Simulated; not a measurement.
# Ge4Fe3O8Cl, PBE: a self-consistent calculation at fixed positions

Program: an electronic-structure code (development build), plane waves with its own PAW datasets. The cell is a known structure type with other elements put in, then strained and with its atoms displaced. It was generated, and needn't be a real material.

## Input

Lengths are in Å, energies in eV and positions fractional. Keys for the starting density, mixing and convergence are left out.

```yaml
crystal:
  lattice:
    - [3.70569, -0.039595, -0.037695]
    - [-0.039595, 3.693184, -0.026076]
    - [-0.147222, -0.101844, 14.519032]
  symmetry: { detect: false, time_reversal: true }
  atoms:
    - { symbol: Ge, position: [0.986382, 0.002786, 0.998079] }
    - { symbol: Ge, position: [0.998394, 0.000773, 0.238106] }
    - { symbol: Ge, position: [0.01647, 0.004412, 0.500133] }
    - { symbol: Ge, position: [0.999129, 0.99457, 0.742872] }
    - { symbol: Fe, position: [0.497334, 0.506816, 0.366935], spin: 4.0 }
    - { symbol: Fe, position: [0.491879, 0.491661, 0.616564], spin: 4.0 }
    - { symbol: Fe, position: [0.497343, 0.496571, 0.869367], spin: 4.0 }
    - { symbol: O, position: [0.501844, 0.99743, 0.337133] }
    - { symbol: O, position: [0.016609, 0.496697, 0.339139] }
    - { symbol: O, position: [0.494804, 0.49726, 0.47627] }
    - { symbol: O, position: [0.498426, 0.011405, 0.606455] }
    - { symbol: O, position: [0.990294, 0.495422, 0.603769] }
    - { symbol: O, position: [0.520386, 0.513369, 0.743988] }
    - { symbol: O, position: [0.491265, 0.003056, 0.917377] }
    - { symbol: O, position: [0.994927, 0.503775, 0.91708] }
    - { symbol: Cl, position: [0.50456, 0.494083, 0.120699] }
kpoints:
  mp_grid: { grid: [5, 5, 2], shift: [0.5, 0.0, 0.5] }
magnetization:
  spin_polarized: true
scf:
  occupations: { method: fermi_dirac, width: 0.0412 }
  lower_state_search: standard
hamiltonian:
  pseudopotentials: { kind: paw }
  xc: pbe
basis:
  ecutwfc: 420
```

## Result

- Free energy: -36233.3049 eV per cell, -2264.5816 eV per atom (its zero depends on the PAW datasets)
- Energy extrapolated to zero smearing: -36233.2829 eV per cell
- Valence electrons: 159
- k-points at the start of the run: 25
- Spin: collinear
- Total spin moment of the cell: about 1.3 μB

Electrons near each atom are the smooth valence density's integral over a sphere (radii in Å: Ge 1.40, Fe 1.40, O 0.95, Cl 1.28). The spheres may overlap, only waves up to 11 Å⁻¹ are summed, and the values aren't ionic charges. The spin moments are the program's own, from other spheres that don't overlap.

| Atom | Electrons | Spin moment, μB |
|---|---|---|
| Ge 1 | 12.65 | -0.02 |
| Ge 2 | 12.40 | 0.02 |
| Ge 3 | 12.40 | 0.02 |
| Ge 4 | 12.26 | 0.02 |
| Fe 5 | 17.63 | 2.29 |
| Fe 6 | 17.37 | 1.61 |
| Fe 7 | 16.33 | -3.09 |
| O 8 | 5.67 | 0.08 |
| O 9 | 5.67 | 0.08 |
| O 10 | 5.82 | 0.18 |
| O 11 | 5.71 | 0.07 |
| O 12 | 5.69 | 0.06 |
| O 13 | 5.69 | -0.12 |
| O 14 | 5.69 | -0.14 |
| O 15 | 5.69 | -0.14 |
| Cl 16 | 6.17 | 0.00 |

Long-wave Fourier components of the smooth valence density, as its integral over the cell times exp(-iG·r), in electrons:

| h k l | d, Å | Re | Im |
|---|---|---|---|
| 0 0 1 | 14.516 | -17.5 | 14.0 |
| 0 0 2 | 7.258 | 2.91 | 16.0 |
| 0 0 3 | 4.839 | 14.8 | 19.7 |
| 1 0 0 | 3.704 | -9.61 | -0.81 |
| 0 1 0 | 3.692 | -9.49 | -0.90 |
| 0 0 4 | 3.629 | -10.2 | -2.38 |
| 1 0 -1 | 3.607 | 11.8 | 11.8 |
| 0 1 -1 | 3.591 | 11.0 | 9.62 |
| 1 0 1 | 3.572 | 10.6 | -6.65 |
| 0 1 1 | 3.566 | 11.7 | -8.83 |
| 1 0 -2 | 3.327 | 0.40 | 10.1 |
| 0 1 -2 | 3.310 | 2.10 | 9.70 |
| 1 0 2 | 3.272 | 1.83 | -11.8 |
| 0 1 2 | 3.272 | -0.67 | -12.5 |

This state isn't known to be the ground state.
